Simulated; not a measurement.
# Ru2Cl4, a composed functional: a self-consistent calculation at fixed positions

Program: an electronic-structure code (development build), plane waves with its own PAW datasets. The cell is a known structure type with other elements put in, at an estimated volume. It was generated, and needn't be a real material.

## Input

Lengths are in Å, energies in eV and positions fractional. Keys for the starting density, mixing and convergence are left out.

```yaml
crystal:
  lattice:
    - [5.91992547, 0.0, 0.0]
    - [0.0, 5.91992547, 0.0]
    - [0.0, 0.0, 4.17364536]
  atoms:
    - { symbol: Ru, position: [0.0, 0.0, 0.0] }
    - { symbol: Ru, position: [0.5, 0.5, 0.5] }
    - { symbol: Cl, position: [0.301, 0.301, 0.0] }
    - { symbol: Cl, position: [0.199, 0.801, 0.5] }
    - { symbol: Cl, position: [0.699, 0.699, 0.0] }
    - { symbol: Cl, position: [0.801, 0.199, 0.5] }
kpoints:
  mp_grid: { grid: [3, 3, 4], shift: [0.5, 0.5, 0.0] }
magnetization:
  spin_polarized: false
scf:
  occupations: { method: fermi_dirac, width: 0.0199 }
  lower_state_search: "off"
hamiltonian:
  pseudopotentials: { kind: paw }
  xc: { exchange: b88, correlation: pbe }
basis:
  ecutwfc: 420
```

## Result

- Free energy: -16123.1293 eV per cell, -2687.1882 eV per atom (its zero depends on the PAW datasets)
- Energy extrapolated to zero smearing: -16123.1217 eV per cell
- Valence electrons: 60
- k-points at the start of the run: 9
- Spin: not polarised

Electrons near each atom are the smooth valence density's integral over a sphere (radii in Å: Ru 1.40, Cl 1.28). The spheres may overlap, only waves up to 11 Å⁻¹ are summed, and the values aren't ionic charges.

| Atom | Electrons |
|---|---|
| Ru 1 | 14.63 |
| Ru 2 | 14.63 |
| Cl 3 | 6.15 |
| Cl 4 | 6.15 |
| Cl 5 | 6.15 |
| Cl 6 | 6.15 |

Long-wave Fourier components of the smooth valence density, as its integral over the cell times exp(-iG·r), in electrons:

| h k l | d, Å | Re | Im |
|---|---|---|---|
| 1 1 0 | 4.186 | 25.8 | 0.00 |
| 1 -1 0 | 4.186 | 25.8 | 0.00 |
| 0 1 1 | 3.411 | 16.1 | 0.00 |
| 0 1 -1 | 3.411 | 16.1 | 0.00 |
| 1 0 1 | 3.411 | 16.1 | 0.00 |
| 1 0 -1 | 3.411 | 16.1 | 0.00 |
| 0 2 0 | 2.960 | 8.21 | 0.00 |
| 2 0 0 | 2.960 | 8.21 | 0.00 |
| 1 1 1 | 2.956 | -12.2 | 0.00 |
| 1 1 -1 | 2.956 | -12.2 | 0.00 |
| 1 -1 1 | 2.956 | 12.2 | 0.00 |
| 1 -1 -1 | 2.956 | 12.2 | 0.00 |
| 1 2 0 | 2.647 | 6.38 | 0.00 |
| 1 -2 0 | 2.647 | -6.38 | 0.00 |

This state isn't known to be the ground state.
